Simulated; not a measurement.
# Se4Na4K4, LDA: a self-consistent calculation at fixed positions

Program: an electronic-structure code (development build), plane waves with its own PAW datasets. The cell is a known structure type with other elements put in, at an estimated volume, with no exact symmetry. It was generated, and needn't be a real material.

## Input

Lengths are in Å, energies in eV and positions fractional. Keys for the starting density, mixing and convergence are left out.

```yaml
crystal:
  lattice:
    - [7.97499139, -0.00805759, 0.00112951]
    - [-0.00481409, 4.76759198, -0.00401141]
    - [0.00121197, -0.00720325, 8.57262013]
  atoms:
    - { symbol: Se, position: [0.2179, 0.254707, 0.406952] }
    - { symbol: Se, position: [0.266436, 0.780221, 0.896683] }
    - { symbol: Se, position: [0.729458, 0.282645, 0.116954] }
    - { symbol: Se, position: [0.77278, 0.771669, 0.619673] }
    - { symbol: Na, position: [0.360394, 0.267326, 0.079936] }
    - { symbol: Na, position: [0.120792, 0.737781, 0.553962] }
    - { symbol: Na, position: [0.87445, 0.267528, 0.43317] }
    - { symbol: Na, position: [0.67063, 0.748386, 0.946421] }
    - { symbol: K, position: [0.465549, 0.228641, 0.694662] }
    - { symbol: K, position: [0.029604, 0.76164, 0.207825] }
    - { symbol: K, position: [0.971409, 0.2888, 0.800367] }
    - { symbol: K, position: [0.51462, 0.717346, 0.295645] }
kpoints:
  mp_grid: { grid: [3, 4, 2], shift: [0.0, 0.0, 0.5] }
magnetization:
  spin_polarized: false
scf:
  occupations: { method: methfessel_paxton, width: 0.0217 }
  lower_state_search: "off"
hamiltonian:
  pseudopotentials: { kind: paw }
  xc: lda
basis:
  ecutwfc: 420
```

## Result

- Free energy: -33397.6491 eV per cell, -2783.1374 eV per atom (its zero depends on the PAW datasets)
- Energy extrapolated to zero smearing: -33397.6491 eV per cell
- Valence electrons: 136
- k-points at the start of the run: 12
- Spin: not polarised

Electrons near each atom are the smooth valence density's integral over a sphere (radii in Å: Se 1.40, Na 1.40, K 1.40). The spheres may overlap, only waves up to 11 Å⁻¹ are summed, and the values aren't ionic charges.

| Atom | Electrons |
|---|---|
| Se 1 | 15.05 |
| Se 2 | 14.97 |
| Se 3 | 15.03 |
| Se 4 | 15.00 |
| Na 5 | 8.30 |
| Na 6 | 8.38 |
| Na 7 | 8.35 |
| Na 8 | 8.33 |
| K 9 | 7.85 |
| K 10 | 7.85 |
| K 11 | 7.85 |
| K 12 | 7.85 |

Long-wave Fourier components of the smooth valence density, as the integral over the cell of the density times exp(-iG·r), in electrons:

| h k l | d, Å | Re | Im |
|---|---|---|---|
| 0 0 1 | 8.573 | -1.09 | -1.14 |
| 1 0 0 | 7.975 | 4.29 | 0.17 |
| 1 0 1 | 5.840 | -17.5 | 3.32 |
| 1 0 -1 | 5.838 | -15.8 | 1.00 |
| 0 1 0 | 4.768 | -2.72 | 0.06 |
| 0 0 2 | 4.286 | 10.5 | -2.31 |
| 0 1 -1 | 4.170 | 19.3 | -2.77 |
| 0 1 1 | 4.164 | -20.8 | 7.96 |
| 1 -1 0 | 4.096 | 0.91 | -4.25 |
| 1 1 0 | 4.088 | -2.43 | -2.24 |
| 2 0 0 | 3.987 | -30.8 | 0.38 |
| 1 0 2 | 3.776 | 32.7 | 0.24 |
| 1 0 -2 | 3.775 | -27.6 | -8.11 |
| 1 -1 1 | 3.698 | -17.8 | -6.41 |

This state isn't known to be the ground state.
